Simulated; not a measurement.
# SrFeO3, a composed functional: a self-consistent calculation at fixed positions

Program: an electronic-structure code (development build), plane waves with its own PAW datasets. The cell is a known structure type with other elements put in, at an estimated volume. It was generated, and needn't be a real material.

## Input

Lengths are in Å, energies in eV and positions fractional. Keys for the starting density, mixing and convergence are left out.

```yaml
crystal:
  lattice:
    - [3.81205672, 0.0, 0.0]
    - [0.0, 3.81205672, 0.0]
    - [0.0, 0.0, 3.81205672]
  atoms:
    - { symbol: Sr, position: [0.5, 0.5, 0.5] }
    - { symbol: Fe, position: [0.0, 0.0, 0.0] }
    - { symbol: O, position: [0.5, 0.0, 0.0] }
    - { symbol: O, position: [0.0, 0.5, 0.0] }
    - { symbol: O, position: [0.0, 0.0, 0.5] }
kpoints:
  mp_grid: { grid: [5, 5, 5], shift: [0.5, 0.5, 0.5] }
magnetization:
  spin_polarized: false
scf:
  occupations: { method: fermi_dirac, width: 0.0373 }
  lower_state_search: "off"
hamiltonian:
  pseudopotentials: { kind: paw }
  xc: { exchange: { rpbe: 0.12, b88: 0.88 }, correlation: pbe }
basis:
  ecutwfc: 420
```

## Result

- Free energy: -9751.7005 eV per cell, -1950.3401 eV per atom (its zero depends on the PAW datasets)
- Energy extrapolated to zero smearing: -9751.6849 eV per cell
- Valence electrons: 44
- k-points at the start of the run: 10
- Spin: not polarised

Electrons near each atom are the smooth valence density's integral over a sphere (radii in Å: Sr 1.40, Fe 1.40, O 0.95). The spheres may overlap, only waves up to 11 Å⁻¹ are summed, and the values aren't ionic charges.

| Atom | Electrons |
|---|---|
| Sr 1 | 8.10 |
| Fe 2 | 16.91 |
| O 3 | 5.67 |
| O 4 | 5.67 |
| O 5 | 5.67 |

Long-wave Fourier components of the smooth valence density, as its integral over the cell times exp(-iG·r), in electrons:

| h k l | d, Å | Re | Im |
|---|---|---|---|
| 0 0 1 | 3.812 | 11.7 | 0.00 |
| 0 1 0 | 3.812 | 11.7 | 0.00 |
| 1 0 0 | 3.812 | 11.7 | 0.00 |
| 0 1 1 | 2.696 | 10.4 | 0.00 |
| 0 1 -1 | 2.696 | 10.4 | 0.00 |
| 1 0 1 | 2.696 | 10.4 | 0.00 |
| 1 0 -1 | 2.696 | 10.4 | 0.00 |
| 1 1 0 | 2.696 | 10.4 | 0.00 |
| 1 -1 0 | 2.696 | 10.4 | 0.00 |
| 1 1 1 | 2.201 | -3.99 | 0.00 |
| 1 1 -1 | 2.201 | -3.99 | 0.00 |
| 1 -1 1 | 2.201 | -3.99 | 0.00 |
| 1 -1 -1 | 2.201 | -3.99 | 0.00 |
| 0 0 2 | 1.906 | 18.3 | 0.00 |

This state isn't known to be the ground state.
